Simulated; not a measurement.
# Mn2V2As2, r2SCAN with spin-orbit coupling: a self-consistent calculation at fixed positions

Program: an electronic-structure code (development build), plane waves with its own PAW datasets. The cell matches entry 1008988 of the Crystallography Open Database, at 1.040 times its volume per atom.

## Input

Lengths are in Å, energies in eV and positions fractional. Keys for the starting density, mixing and convergence are left out.

```yaml
crystal:
  lattice:
    - [3.770933, 0.0, 0.0]
    - [0.0, 3.770933, 0.0]
    - [0.0, 0.0, 6.568231]
  atoms:
    - { symbol: Mn, position: [0.0, 0.5, 0.351] }
    - { symbol: Mn, position: [0.5, 0.0, 0.649] }
    - { symbol: V, position: [0.0, 0.0, 0.0] }
    - { symbol: V, position: [0.5, 0.5, 0.0] }
    - { symbol: As, position: [0.0, 0.5, 0.727] }
    - { symbol: As, position: [0.5, 0.0, 0.273] }
kpoints:
  mp_grid: { grid: [5, 5, 3], shift: [0.0, 0.0, 0.0] }
magnetization:
  noncollinear: true
  spin_orbit: true
scf:
  occupations: { method: fermi_dirac }
hamiltonian:
  pseudopotentials: { kind: paw_fr }
  xc: r2scan
basis:
  ecutwfc: 500
```

## Result

- Free energy: -23360.2762 eV per cell, -3893.3794 eV per atom (its zero depends on the PAW datasets)
- Energy extrapolated to zero smearing: -23360.1452 eV per cell
- Valence electrons: 86
- k-points at the start of the run: 12
- Spin: spinor wavefunctions, with every site's spin moment under 0.01 μB

Electrons near each atom are the smooth valence density's integral over a sphere (radii in Å: Mn 1.40, V 1.40, As 1.40). The spheres may overlap, only waves up to 11 Å⁻¹ are summed, and the values aren't ionic charges.

| Atom | Electrons |
|---|---|
| Mn 1 | 14.30 |
| Mn 2 | 14.30 |
| V 3 | 12.29 |
| V 4 | 12.29 |
| As 5 | 14.35 |
| As 6 | 14.35 |

Long-wave Fourier components of the smooth valence density, as its integral over the cell times exp(-iG·r), in electrons:

| h k l | d, Å | Re | Im |
|---|---|---|---|
| 0 0 1 | 6.568 | 3.14 | 0.00 |
| 0 0 2 | 3.284 | -9.16 | 0.00 |
| 0 1 1 | 3.270 | 0.00 | -3.31 |
| 0 1 -1 | 3.270 | 0.00 | 3.31 |
| 1 0 1 | 3.270 | 0.00 | 3.31 |
| 1 0 -1 | 3.270 | 0.00 | -3.31 |
| 1 1 0 | 2.667 | -22.6 | 0.00 |
| 1 -1 0 | 2.667 | -22.6 | 0.00 |
| 0 1 2 | 2.477 | 0.00 | -12.3 |
| 0 1 -2 | 2.477 | 0.00 | 12.3 |
| 1 0 2 | 2.477 | 0.00 | 12.3 |
| 1 0 -2 | 2.477 | 0.00 | -12.3 |
| 1 1 1 | 2.471 | 27.3 | 0.00 |
| 1 1 -1 | 2.471 | 27.3 | 0.00 |

This state isn't known to be the ground state.
